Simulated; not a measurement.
# Ge4Nd4Sn2, PBE: a self-consistent calculation at fixed positions

Program: an electronic-structure code (development build), plane waves with its own PAW datasets. The cell is a known structure type with other elements put in, then strained and with its atoms displaced. It was generated, and needn't be a real material.

## Input

Lengths are in Å, energies in eV and positions fractional. Keys for the starting density, mixing and convergence are left out.

```yaml
crystal:
  lattice:
    - [7.552627, -0.018507, -0.016042]
    - [-0.018507, 7.580168, -0.041118]
    - [-0.009256, -0.023724, 4.422212]
  atoms:
    - { symbol: Ge, position: [0.358462, 0.863363, 0.014536] }
    - { symbol: Ge, position: [0.116744, 0.375347, 0.009233] }
    - { symbol: Ge, position: [0.620628, 0.145499, 0.970751] }
    - { symbol: Ge, position: [0.853036, 0.610145, 0.955445] }
    - { symbol: Nd, position: [0.168431, 0.695298, 0.518681] }
    - { symbol: Nd, position: [0.311972, 0.196298, 0.512288] }
    - { symbol: Nd, position: [0.815846, 0.305527, 0.504289] }
    - { symbol: Nd, position: [0.679905, 0.79795, 0.499045] }
    - { symbol: Sn, position: [0.008582, 0.994057, 0.020838] }
    - { symbol: Sn, position: [0.486581, 0.502702, 0.023531] }
kpoints:
  mp_grid: { grid: [3, 3, 4], shift: [0.5, 0.5, 0.5] }
magnetization:
  spin_polarized: false
scf:
  occupations: { method: fermi_dirac }
  lower_state_search: "off"
hamiltonian:
  pseudopotentials: { kind: paw }
  xc: pbe
basis:
  ecutwfc: 420
```

## Result

- Free energy: -58552.6165 eV per cell, -5855.2617 eV per atom (its zero depends on the PAW datasets)
- Energy extrapolated to zero smearing: -58551.4019 eV per cell
- Valence electrons: 140
- k-points at the start of the run: 18
- Spin: not polarised

Electrons near each atom are the smooth valence density's integral over a sphere (radii in Å: Ge 1.40, Nd 1.40, Sn 1.40). The spheres may overlap, only waves up to 11 Å⁻¹ are summed, and the values aren't ionic charges.

| Atom | Electrons |
|---|---|
| Ge 1 | 12.97 |
| Ge 2 | 12.98 |
| Ge 3 | 12.92 |
| Ge 4 | 13.01 |
| Nd 5 | 11.54 |
| Nd 6 | 11.52 |
| Nd 7 | 11.55 |
| Nd 8 | 11.51 |
| Sn 9 | 12.23 |
| Sn 10 | 12.25 |

Long-wave Fourier components of the smooth valence density, as its integral over the cell times exp(-iG·r), in electrons:

| h k l | d, Å | Re | Im |
|---|---|---|---|
| 0 1 0 | 7.580 | -3.44 | -0.51 |
| 1 0 0 | 7.553 | 0.95 | -0.95 |
| 1 -1 0 | 5.363 | -6.93 | -3.19 |
| 1 1 0 | 5.337 | -4.28 | -2.95 |
| 0 0 1 | 4.422 | 28.7 | 2.72 |
| 0 1 -1 | 3.838 | -1.67 | 0.54 |
| 1 0 -1 | 3.823 | 3.00 | -2.63 |
| 1 0 1 | 3.809 | -4.75 | -0.54 |
| 0 1 1 | 3.802 | -1.71 | -2.19 |
| 0 2 0 | 3.790 | -9.37 | 0.41 |
| 2 0 0 | 3.776 | -5.62 | -1.54 |
| 1 1 -1 | 3.423 | 8.08 | 2.35 |
| 1 -1 1 | 3.420 | 5.43 | -4.69 |
| 1 -1 -1 | 3.404 | -3.29 | 3.19 |

This state isn't known to be the ground state.
